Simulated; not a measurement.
# Co2Sb2S2, r2SCANh: a self-consistent calculation at fixed positions

Program: an electronic-structure code (development build), plane waves with its own PAW datasets. The cell is a known structure type with other elements put in, then strained and with its atoms displaced. It was generated, and needn't be a real material.

## Input

Lengths are in Å, energies in eV and positions fractional. Keys for the starting density, mixing and convergence are left out.

```yaml
crystal:
  lattice:
    - [4.885111, 0.000786, 0.032485]
    - [0.000945, 5.692589, 0.04342]
    - [0.01129, 0.026436, 3.68246]
  atoms:
    - { symbol: Co, position: [0.231785, 0.005964, 0.239757], spin: 3.0 }
    - { symbol: Co, position: [0.735817, 0.520322, 0.776729], spin: 3.0 }
    - { symbol: Sb, position: [0.045194, 0.395187, 0.256154] }
    - { symbol: Sb, position: [0.967126, 0.86079, 0.745628] }
    - { symbol: S, position: [0.434442, 0.615125, 0.258496] }
    - { symbol: S, position: [0.562871, 0.133261, 0.729632] }
kpoints:
  mp_grid: { grid: [2, 2, 3], shift: [0, 0, 0] }
magnetization:
  spin_polarized: true
scf:
  occupations: { method: fermi_dirac, width: 0.0313 }
hamiltonian:
  pseudopotentials: { kind: paw }
  xc: r2scanh
basis:
  ecutwfc: 500
```

## Result

The hybrid ran on the mesh above. Its free energy and density were then corrected to a 4×3×5 mesh, by adding the change that an r2SCAN run showed between the two meshes.

- Free energy: -25071.0821 eV per cell, -4178.5137 eV per atom (its zero depends on the PAW datasets)
- Valence electrons: 76
- k-points at the start of the run: 8
- Spin: collinear, with every site's spin moment under 0.01 μB

Electrons near each atom are the smooth valence density's integral over a sphere (radii in Å: Co 1.39, Sb 1.40, S 1.32). The spheres may overlap, only waves up to 11 Å⁻¹ are summed, and the values aren't ionic charges.

| Atom | Electrons |
|---|---|
| Co 1 | 17.04 |
| Co 2 | 17.24 |
| Sb 3 | 13.41 |
| Sb 4 | 13.44 |
| S 5 | 5.55 |
| S 6 | 5.38 |

Long-wave Fourier components of the smooth valence density, as the integral over the cell of the density times exp(-iG·r), in electrons:

| h k l | d, Å | Re | Im |
|---|---|---|---|
| 0 1 0 | 5.692 | -2.08 | 2.94 |
| 1 0 0 | 4.885 | 15.5 | -0.86 |
| 1 1 0 | 3.708 | -2.09 | -20.2 |
| 1 -1 0 | 3.707 | 5.47 | -23.7 |
| 0 0 1 | 3.682 | 1.93 | -0.18 |
| 0 1 1 | 3.113 | -12.2 | -8.11 |
| 0 1 -1 | 3.071 | 9.48 | 9.02 |
| 1 0 1 | 2.954 | -31.3 | -1.10 |
| 1 0 -1 | 2.927 | 30.6 | 3.66 |
| 0 2 0 | 2.846 | 24.8 | 7.72 |
| 1 1 1 | 2.635 | -12.3 | 3.90 |
| 1 -1 -1 | 2.615 | -12.9 | -11.5 |
| 1 -1 1 | 2.609 | 14.3 | 5.96 |
| 1 1 -1 | 2.591 | 12.3 | -9.84 |

This state isn't known to be the ground state. A hybrid can settle in a wrong state on a partly filled d or f shell, so these values are doubtful.
